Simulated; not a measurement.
# As6Sn2, r2SCAN: a self-consistent calculation at fixed positions

Program: an electronic-structure code (development build), plane waves with its own PAW datasets. The cell is a known structure type with other elements put in, at an estimated volume. It was generated, and needn't be a real material.

## Input

Lengths are in Å, energies in eV and positions fractional. Keys for the starting density, mixing and convergence are left out.

```yaml
crystal:
  lattice:
    - [0.0, 6.597664, 0.0]
    - [5.749737, -3.298832, 0.0]
    - [-1.791167, 3.298832, -5.51096]
  atoms:
    - { symbol: As, position: [0.7369, 0.0, 0.0] }
    - { symbol: As, position: [0.2631, 0.0, 0.0] }
    - { symbol: As, position: [0.30765, 0.1744, 0.5591] }
    - { symbol: As, position: [0.69235, 0.8256, 0.4409] }
    - { symbol: As, position: [0.17873, 0.55276, 0.1953] }
    - { symbol: As, position: [0.82127, 0.44724, 0.8047] }
    - { symbol: Sn, position: [0.34131, 0.91264, 0.23002] }
    - { symbol: Sn, position: [0.65869, 0.08736, 0.76998] }
kpoints:
  mp_grid: { grid: [4, 4, 3], shift: [0.0, 0.0, 0.5] }
magnetization:
  spin_polarized: false
scf:
  occupations: { method: fermi_dirac, width: 0.0677 }
  lower_state_search: "off"
hamiltonian:
  pseudopotentials: { kind: paw }
  xc: r2scan
basis:
  ecutwfc: 500
```

## Result

- Free energy: -41240.7500 eV per cell, -5155.0938 eV per atom (its zero depends on the PAW datasets)
- Energy extrapolated to zero smearing: -41240.7028 eV per cell
- Valence electrons: 118
- k-points at the start of the run: 26
- Spin: not polarised

Electrons near each atom are the smooth valence density's integral over a sphere (radii in Å: As 1.40, Sn 1.40). The spheres may overlap, only waves up to 11 Å⁻¹ are summed, and the values aren't ionic charges.

| Atom | Electrons |
|---|---|
| As 1 | 14.46 |
| As 2 | 14.46 |
| As 3 | 14.34 |
| As 4 | 14.34 |
| As 5 | 14.31 |
| As 6 | 14.31 |
| Sn 7 | 13.91 |
| Sn 8 | 13.91 |

Long-wave Fourier components of the smooth valence density, as its integral over the cell times exp(-iG·r), in electrons:

| h k l | d, Å | Re | Im |
|---|---|---|---|
| 0 0 1 | 5.511 | 13.4 | 0.00 |
| 0 1 0 | 5.468 | 32.9 | 0.00 |
| 1 0 0 | 5.389 | -12.5 | 0.00 |
| 1 -1 1 | 5.389 | -12.5 | 0.00 |
| 1 0 1 | 4.730 | -22.4 | 0.00 |
| 1 -1 0 | 4.730 | -22.4 | 0.00 |
| 0 1 -1 | 4.670 | -18.1 | 0.00 |
| 0 1 1 | 3.393 | 30.3 | 0.00 |
| 1 0 -1 | 3.333 | 32.8 | 0.00 |
| 1 -1 2 | 3.333 | 32.8 | 0.00 |
| 1 1 0 | 3.314 | -25.9 | 0.00 |
| 1 -2 1 | 3.314 | -25.9 | 0.00 |
| 2 -1 1 | 3.299 | 39.1 | 0.00 |
| 1 0 2 | 2.877 | -31.7 | 0.00 |

This state isn't known to be the ground state.
